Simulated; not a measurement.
# Cs2Sm2Zn2Te6, PBEsol: a self-consistent calculation at fixed positions

Program: an electronic-structure code (development build), plane waves with its own PAW datasets. The cell is a slab in vacuum. It was generated, and needn't be a real material.

## Input

Lengths are in Å, energies in eV and positions fractional. Keys for the starting density, mixing and convergence are left out.

```yaml
crystal:
  lattice:
    - [8.699079, 0.0, 0.0]
    - [1.154275, -4.295428, 0.0]
    - [0.0, 0.0, 26.39351471]
  atoms:
    - { symbol: Cs, position: [0.531318, 0.750641, 0.45881014] }
    - { symbol: Cs, position: [0.523803, 0.25681, 0.67751938] }
    - { symbol: Sm, position: [0.016753, 0.035909, 0.56708239] }
    - { symbol: Sm, position: [0.004165, 0.028328, 0.34522894] }
    - { symbol: Zn, position: [0.10229, 0.428265, 0.45920387] }
    - { symbol: Zn, position: [0.958179, 0.568187, 0.67734196] }
    - { symbol: Te, position: [0.276016, 0.372432, 0.542892] }
    - { symbol: Te, position: [0.756536, 0.609978, 0.32204881] }
    - { symbol: Te, position: [0.780742, 0.624513, 0.59316531] }
    - { symbol: Te, position: [0.262814, 0.34914, 0.37283981] }
    - { symbol: Te, position: [0.900419, 0.049023, 0.45921684] }
    - { symbol: Te, position: [0.164444, 0.940087, 0.67795119] }
kpoints:
  mp_grid: { grid: [2, 4, 1], shift: [0.0, 0.5, 0.0] }
magnetization:
  spin_polarized: false
scf:
  occupations: { method: fermi_dirac }
  lower_state_search: "off"
hamiltonian:
  pseudopotentials: { kind: paw }
  xc: pbesol
efield:
  axis: 3
  dipole_correction: true
  amplitude: 0.143
basis:
  ecutwfc: 420
```

## Result

- Free energy: -75432.9970 eV per cell, -6286.0831 eV per atom (its zero depends on the PAW datasets)
- Energy extrapolated to zero smearing: -75432.1335 eV per cell
- Valence electrons: 170
- k-points at the start of the run: 4
- Spin: not polarised

Electrons near each atom are the smooth valence density's integral over a sphere (radii in Å: Cs 1.40, Sm 1.40, Zn 1.40, Te 1.40). The spheres may overlap, only waves up to 11 Å⁻¹ are summed, and the values aren't ionic charges.

| Atom | Electrons |
|---|---|
| Cs 1 | 6.69 |
| Cs 2 | 6.68 |
| Sm 3 | 13.70 |
| Sm 4 | 13.63 |
| Zn 5 | 11.17 |
| Zn 6 | 11.00 |
| Te 7 | 14.17 |
| Te 8 | 14.08 |
| Te 9 | 14.19 |
| Te 10 | 14.15 |
| Te 11 | 14.18 |
| Te 12 | 14.10 |

Long-wave Fourier components of the smooth valence density, as its integral over the cell times exp(-iG·r), in electrons:

| h k l | d, Å | Re | Im |
|---|---|---|---|
| 0 0 1 | 26.393 | -122 | 4.25 |
| 0 0 2 | 13.197 | 23.2 | -2.33 |
| 0 0 3 | 8.798 | 36.7 | -1.40 |
| 1 0 0 | 8.401 | 53.3 | -7.24 |
| 1 0 1 | 8.005 | -30.7 | 9.87 |
| 1 0 -1 | 8.005 | -46.3 | 5.92 |
| 1 0 2 | 7.087 | 7.63 | -9.65 |
| 1 0 -2 | 7.087 | 8.10 | -6.53 |
| 0 0 4 | 6.598 | -23.7 | -1.66 |
| 1 0 3 | 6.076 | -2.61 | 5.26 |
| 1 0 -3 | 6.076 | 26.2 | 5.74 |
| 0 0 5 | 5.279 | -17.8 | 9.88 |
| 1 0 4 | 5.189 | 5.40 | -1.15 |
| 1 0 -4 | 5.189 | -21.9 | -2.34 |

This state isn't known to be the ground state.
